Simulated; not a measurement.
# Cl2Os2Ge2, r2SCAN: a self-consistent calculation at fixed positions

Program: an electronic-structure code (development build), plane waves with its own PAW datasets. The cell is a known structure type with other elements put in, at an estimated volume. It was generated, and needn't be a real material.

## Input

Lengths are in Å, energies in eV and positions fractional. Keys for the starting density, mixing and convergence are left out.

```yaml
crystal:
  lattice:
    - [2.124102, 3.67905, 0.0]
    - [-2.124102, 3.67905, 0.0]
    - [0.0, 0.0, 7.208541]
  atoms:
    - { symbol: Cl, position: [0.0, 0.0, 0.25] }
    - { symbol: Cl, position: [0.0, 0.0, 0.75] }
    - { symbol: Os, position: [0.3333, 0.3334, 0.0052] }
    - { symbol: Os, position: [0.6666, 0.6667, 0.5052] }
    - { symbol: Ge, position: [0.3333, 0.3334, 0.4547] }
    - { symbol: Ge, position: [0.6666, 0.6667, 0.9547] }
kpoints:
  mp_grid: { grid: [5, 5, 3], shift: [0.0, 0.0, 0.0] }
magnetization:
  spin_polarized: false
scf:
  occupations: { method: tetrahedron }
  lower_state_search: "off"
hamiltonian:
  pseudopotentials: { kind: paw }
  xc: r2scan
basis:
  ecutwfc: 500
```

## Result

- Free energy: -33561.8436 eV per cell, -5593.6406 eV per atom (its zero depends on the PAW datasets)
- Valence electrons: 74
- k-points at the start of the run: 24
- Spin: not polarised

Electrons near each atom are the smooth valence density's integral over a sphere (radii in Å: Cl 1.28, Os 1.40, Ge 1.40). The spheres may overlap, only waves up to 11 Å⁻¹ are summed, and the values aren't ionic charges.

| Atom | Electrons |
|---|---|
| Cl 1 | 6.13 |
| Cl 2 | 6.13 |
| Os 3 | 14.73 |
| Os 4 | 14.73 |
| Ge 5 | 13.12 |
| Ge 6 | 13.12 |

Long-wave Fourier components of the smooth valence density, as its integral over the cell times exp(-iG·r), in electrons:

| h k l | d, Å | Re | Im |
|---|---|---|---|
| 0 1 0 | 3.679 | -12.8 | 0.01 |
| 1 0 0 | 3.679 | -12.8 | -0.01 |
| 1 1 0 | 3.679 | -12.8 | 0.00 |
| 0 0 2 | 3.604 | 30.6 | 10.1 |
| 0 1 1 | 3.277 | -5.44 | -0.34 |
| 0 1 -1 | 3.277 | 5.44 | -0.35 |
| 1 0 1 | 3.277 | -5.44 | -0.35 |
| 1 0 -1 | 3.277 | 5.44 | -0.34 |
| 1 1 1 | 3.277 | 5.44 | 0.35 |
| 1 1 -1 | 3.277 | -5.44 | 0.35 |
| 0 1 2 | 2.575 | -20.5 | -4.22 |
| 0 1 -2 | 2.575 | -20.5 | 4.23 |
| 1 0 2 | 2.575 | -20.5 | -4.23 |
| 1 0 -2 | 2.575 | -20.5 | 4.22 |

This state isn't known to be the ground state.
